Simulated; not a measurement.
# CNH5, PBE: a self-consistent calculation at fixed positions

Program: an electronic-structure code (development build), plane waves with its own PAW datasets. The system is an isolated atom, molecule or cluster in a periodic box.

## Input

Lengths are in Å, energies in eV and positions fractional. Keys for the starting density, mixing and convergence are left out.

```yaml
crystal:
  lattice:
    - [12.895228, 0.0, 0.0]
    - [0.0, 11.882973, 0.0]
    - [0.0, 0.0, 12.61275]
  atoms:
    - { symbol: C, position: [0.479006873, 0.500703577, 0.54472623] }
    - { symbol: "N", position: [0.521386457, 0.490290539, 0.442132726] }
    - { symbol: H, position: [0.491673389, 0.569160826, 0.584534833] }
    - { symbol: H, position: [0.507904313, 0.430839174, 0.594089317] }
    - { symbol: H, position: [0.397018978, 0.488305487, 0.544999181] }
    - { symbol: H, position: [0.502119708, 0.560866213, 0.405910683] }
    - { symbol: H, position: [0.602981022, 0.494348443, 0.448118159] }
kpoints:
  mp_grid: { grid: [1, 1, 1], shift: [0.0, 0.0, 0.0] }
magnetization:
  spin_polarized: false
scf:
  occupations: { method: gaussian, width: 0.1038 }
  lower_state_search: "off"
hamiltonian:
  pseudopotentials: { kind: paw }
  xc: pbe
basis:
  ecutwfc: 420
```

## Result

- Free energy: -714.8982 eV per cell, -102.1283 eV per atom (its zero depends on the PAW datasets)
- Energy extrapolated to zero smearing: -714.8982 eV per cell
- Valence electrons: 14
- k-points at the start of the run: 1
- Spin: not polarised

Electrons near each atom are the smooth valence density's integral over a sphere (radii in Å: C 1.06, N 1.02, H 0.66). The spheres may overlap, only waves up to 11 Å⁻¹ are summed, and the values aren't ionic charges.

| Atom | Electrons |
|---|---|
| C 1 | 4.98 |
| N 2 | 5.53 |
| H 3 | 1.06 |
| H 4 | 0.87 |
| H 5 | 0.91 |
| H 6 | 1.04 |
| H 7 | 0.90 |

Long-wave Fourier components of the smooth valence density, as its integral over the cell times exp(-iG·r), in electrons:

| h k l | d, Å | Re | Im |
|---|---|---|---|
| 1 0 0 | 12.895 | -13.2 | 0.11 |
| 0 0 1 | 12.613 | -12.6 | -0.26 |
| 0 1 0 | 11.883 | -13.3 | -0.15 |
| 1 0 1 | 9.017 | 12.6 | 0.18 |
| 1 0 -1 | 9.017 | 11.2 | -0.34 |
| 1 1 0 | 8.739 | 12.6 | 0.02 |
| 1 -1 0 | 8.739 | 12.5 | -0.23 |
| 0 1 1 | 8.649 | 12.0 | 0.45 |
| 0 1 -1 | 8.649 | 12.0 | -0.16 |
| 1 1 1 | 7.183 | -12.1 | -0.34 |
| 1 1 -1 | 7.183 | -10.7 | 0.26 |
| 1 -1 1 | 7.183 | -11.9 | -0.09 |
| 1 -1 -1 | 7.183 | -10.6 | 0.49 |
| 2 0 0 | 6.448 | 11.2 | -0.25 |

This state isn't known to be the ground state.
